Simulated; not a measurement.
# Cs2S6Y2Zn2, r2SCAN: a self-consistent calculation at fixed positions

Program: an electronic-structure code (development build), plane waves with its own PAW datasets. The cell is a known structure type with other elements put in, then strained and with its atoms displaced. It was generated, and needn't be a real material.

## Input

Lengths are in Å, energies in eV and positions fractional. Keys for the starting density, mixing and convergence are left out.

```yaml
crystal:
  lattice:
    - [4.05045, 0.038077, 0.006396]
    - [1.952516, -7.618906, 0.024768]
    - [-0.01688, 0.029812, -10.723653]
  atoms:
    - { symbol: Cs, position: [0.769703, 0.522395, 0.75205] }
    - { symbol: Cs, position: [0.282988, 0.487527, 0.258262] }
    - { symbol: S, position: [0.392288, 0.233218, 0.943426] }
    - { symbol: S, position: [0.609449, 0.761067, 0.445575] }
    - { symbol: S, position: [0.641633, 0.751056, 0.067668] }
    - { symbol: S, position: [0.359276, 0.235386, 0.55767] }
    - { symbol: "Y", position: [0.986675, 0.996067, 0.006551] }
    - { symbol: "Y", position: [0.011375, 0.998412, 0.50773] }
    - { symbol: S, position: [0.048565, 0.892981, 0.751197] }
    - { symbol: S, position: [0.940838, 0.11692, 0.249771] }
    - { symbol: Zn, position: [0.456542, 0.080645, 0.757709] }
    - { symbol: Zn, position: [0.52678, 0.920846, 0.255571] }
kpoints:
  mp_grid: { grid: [5, 3, 2], shift: [0.0, 0.0, 0.0] }
magnetization:
  spin_polarized: false
scf:
  occupations: { method: gaussian, width: 0.0105 }
  lower_state_search: "off"
hamiltonian:
  pseudopotentials: { kind: paw }
  xc: r2scan
basis:
  ecutwfc: 500
```

## Result

- Free energy: -31198.4930 eV per cell, -2599.8744 eV per atom (its zero depends on the PAW datasets)
- Energy extrapolated to zero smearing: -31198.4930 eV per cell
- Valence electrons: 100
- k-points at the start of the run: 16
- Spin: not polarised

Electrons near each atom are the smooth valence density's integral over a sphere (radii in Å: Cs 1.40, S 1.32, Y 1.40, Zn 1.40). The spheres may overlap, only waves up to 11 Å⁻¹ are summed, and the values aren't ionic charges.

| Atom | Electrons |
|---|---|
| Cs 1 | 6.69 |
| Cs 2 | 6.70 |
| S 3 | 5.37 |
| S 4 | 5.37 |
| S 5 | 5.35 |
| S 6 | 5.36 |
| Y 7 | 8.73 |
| Y 8 | 8.76 |
| S 9 | 5.41 |
| S 10 | 5.37 |
| Zn 11 | 11.30 |
| Zn 12 | 11.24 |

Long-wave Fourier components of the smooth valence density, as its integral over the cell times exp(-iG·r), in electrons:

| h k l | d, Å | Re | Im |
|---|---|---|---|
| 0 0 1 | 10.723 | -0.28 | -0.20 |
| 0 1 0 | 7.637 | 33.4 | 0.46 |
| 0 1 -1 | 6.237 | -9.61 | -0.88 |
| 0 1 1 | 6.204 | 9.95 | 0.09 |
| 0 0 2 | 5.362 | -12.0 | 0.47 |
| 0 1 -2 | 4.400 | 1.36 | 0.23 |
| 0 1 2 | 4.377 | 2.51 | -0.38 |
| 1 0 0 | 3.933 | -9.17 | -0.54 |
| 1 1 0 | 3.896 | -9.91 | -0.74 |
| 0 2 0 | 3.818 | 18.2 | -1.15 |
| 1 0 -1 | 3.695 | -1.82 | 0.19 |
| 1 0 1 | 3.691 | 1.87 | 3.82 |
| 1 1 -1 | 3.667 | 2.81 | 3.74 |
| 1 1 1 | 3.657 | -2.79 | 0.19 |

This state isn't known to be the ground state.
